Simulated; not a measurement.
# Ga2Ni6La2, r2SCAN: a self-consistent calculation at fixed positions

Program: an electronic-structure code (development build), plane waves with its own PAW datasets. The cell is a known structure type with other elements put in, at an estimated volume. It was generated, and needn't be a real material.

## Input

Lengths are in Å, energies in eV and positions fractional. Keys for the starting density, mixing and convergence are left out.

```yaml
crystal:
  lattice:
    - [2.866557, 1.65501, 4.631256]
    - [-2.866557, 1.65501, 4.631256]
    - [0.0, -3.310009, 4.631256]
  atoms:
    - { symbol: Ga, position: [0.0, 0.0, 0.0] }
    - { symbol: Ga, position: [0.5, 0.5, 0.5] }
    - { symbol: Ni, position: [0.8048, 0.6952, 0.25] }
    - { symbol: Ni, position: [0.25, 0.8048, 0.6952] }
    - { symbol: Ni, position: [0.6952, 0.25, 0.8048] }
    - { symbol: Ni, position: [0.1952, 0.3048, 0.75] }
    - { symbol: Ni, position: [0.75, 0.1952, 0.3048] }
    - { symbol: Ni, position: [0.3048, 0.75, 0.1952] }
    - { symbol: La, position: [0.25, 0.25, 0.25] }
    - { symbol: La, position: [0.75, 0.75, 0.75] }
kpoints:
  mp_grid: { grid: [4, 4, 4], shift: [0.0, 0.0, 0.0] }
magnetization:
  spin_polarized: false
scf:
  occupations: { method: fermi_dirac }
  lower_state_search: "off"
hamiltonian:
  pseudopotentials: { kind: paw }
  xc: r2scan
basis:
  ecutwfc: 500
```

## Result

- Free energy: -55175.6264 eV per cell, -5517.5626 eV per atom (its zero depends on the PAW datasets)
- Energy extrapolated to zero smearing: -55175.5202 eV per cell
- Valence electrons: 156
- k-points at the start of the run: 13
- Spin: not polarised

Electrons near each atom are the smooth valence density's integral over a sphere (radii in Å: Ga 1.40, Ni 1.38, La 1.40). The spheres may overlap, only waves up to 11 Å⁻¹ are summed, and the values aren't ionic charges.

| Atom | Electrons |
|---|---|
| Ga 1 | 14.39 |
| Ga 2 | 14.39 |
| Ni 3 | 18.36 |
| Ni 4 | 18.36 |
| Ni 5 | 18.36 |
| Ni 6 | 18.36 |
| Ni 7 | 18.36 |
| Ni 8 | 18.36 |
| La 9 | 8.57 |
| La 10 | 8.57 |

Long-wave Fourier components of the smooth valence density, as its integral over the cell times exp(-iG·r), in electrons:

| h k l | d, Å | Re | Im |
|---|---|---|---|
| 0 1 1 | 4.039 | 35.9 | 0.00 |
| 1 0 1 | 4.039 | 35.9 | 0.00 |
| 1 1 0 | 4.039 | 35.9 | 0.00 |
| 1 -1 0 | 2.867 | -4.53 | 0.00 |
| 0 1 -1 | 2.867 | -4.53 | 0.00 |
| 1 0 -1 | 2.867 | -4.53 | 0.00 |
| 1 1 2 | 2.846 | 1.48 | 0.00 |
| 1 2 1 | 2.846 | 1.48 | 0.00 |
| 2 1 1 | 2.846 | 1.48 | 0.00 |
| 0 1 2 | 2.437 | 31.9 | 0.00 |
| 0 2 1 | 2.437 | -31.9 | 0.00 |
| 1 0 2 | 2.437 | -31.9 | 0.00 |
| 1 2 0 | 2.437 | 31.9 | 0.00 |
| 2 0 1 | 2.437 | 31.9 | 0.00 |

This state isn't known to be the ground state.
